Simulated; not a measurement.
# Ru4Ge4, PBE with spin-orbit coupling: a self-consistent calculation at fixed positions

Program: an electronic-structure code (development build), plane waves with its own PAW datasets. The cell is a known structure type with other elements put in, at an estimated volume. It was generated, and needn't be a real material.

## Input

Lengths are in Å, energies in eV and positions fractional. Keys for the starting density, mixing and convergence are left out.

```yaml
crystal:
  lattice:
    - [6.164082, 0.0, 0.0]
    - [0.0, 5.506553, 0.0]
    - [0.0, 0.0, 3.425035]
  atoms:
    - { symbol: Ru, position: [0.192, 0.01, 0.25] }
    - { symbol: Ru, position: [0.808, 0.99, 0.75] }
    - { symbol: Ru, position: [0.692, 0.49, 0.75] }
    - { symbol: Ru, position: [0.308, 0.51, 0.25] }
    - { symbol: Ge, position: [0.59, 0.185, 0.25] }
    - { symbol: Ge, position: [0.41, 0.815, 0.75] }
    - { symbol: Ge, position: [0.09, 0.315, 0.75] }
    - { symbol: Ge, position: [0.91, 0.685, 0.25] }
kpoints:
  mp_grid: { grid: [3, 3, 5], shift: [0.5, 0.0, 0.0] }
magnetization:
  noncollinear: true
  spin_orbit: true
scf:
  occupations: { method: fermi_dirac }
hamiltonian:
  pseudopotentials: { kind: paw_fr }
  xc: pbe
basis:
  ecutwfc: 420
```

## Result

- Free energy: -40702.0045 eV per cell, -5087.7506 eV per atom (its zero depends on the PAW datasets)
- Energy extrapolated to zero smearing: -40701.8991 eV per cell
- Valence electrons: 120
- k-points at the start of the run: 12
- Spin: spinor wavefunctions, with every site's spin moment under 0.01 μB

Electrons near each atom are the smooth valence density's integral over a sphere (radii in Å: Ru 1.40, Ge 1.40). The spheres may overlap, only waves up to 11 Å⁻¹ are summed, and the values aren't ionic charges.

| Atom | Electrons |
|---|---|
| Ru 1 | 15.53 |
| Ru 2 | 15.53 |
| Ru 3 | 15.53 |
| Ru 4 | 15.53 |
| Ge 5 | 13.48 |
| Ge 6 | 13.48 |
| Ge 7 | 13.48 |
| Ge 8 | 13.48 |

Long-wave Fourier components of the smooth valence density, as the integral over the cell of the density times exp(-iG·r), in electrons:

| h k l | d, Å | Re | Im |
|---|---|---|---|
| 1 1 0 | 4.107 | 2.13 | 0.00 |
| 1 -1 0 | 4.107 | 2.13 | 0.00 |
| 2 0 0 | 3.082 | -13.0 | 0.00 |
| 1 0 1 | 2.994 | -15.4 | 0.00 |
| 1 0 -1 | 2.994 | 15.4 | 0.00 |
| 0 2 0 | 2.753 | 10.1 | 0.00 |
| 2 1 0 | 2.689 | -31.4 | 0.00 |
| 2 -1 0 | 2.689 | 31.4 | 0.00 |
| 1 1 1 | 2.630 | 26.8 | 0.00 |
| 1 1 -1 | 2.630 | -26.8 | 0.00 |
| 1 -1 1 | 2.630 | -26.8 | 0.00 |
| 1 -1 -1 | 2.630 | 26.8 | 0.00 |
| 1 2 0 | 2.514 | 9.80 | 0.00 |
| 1 -2 0 | 2.514 | -9.80 | 0.00 |

This state isn't known to be the ground state.
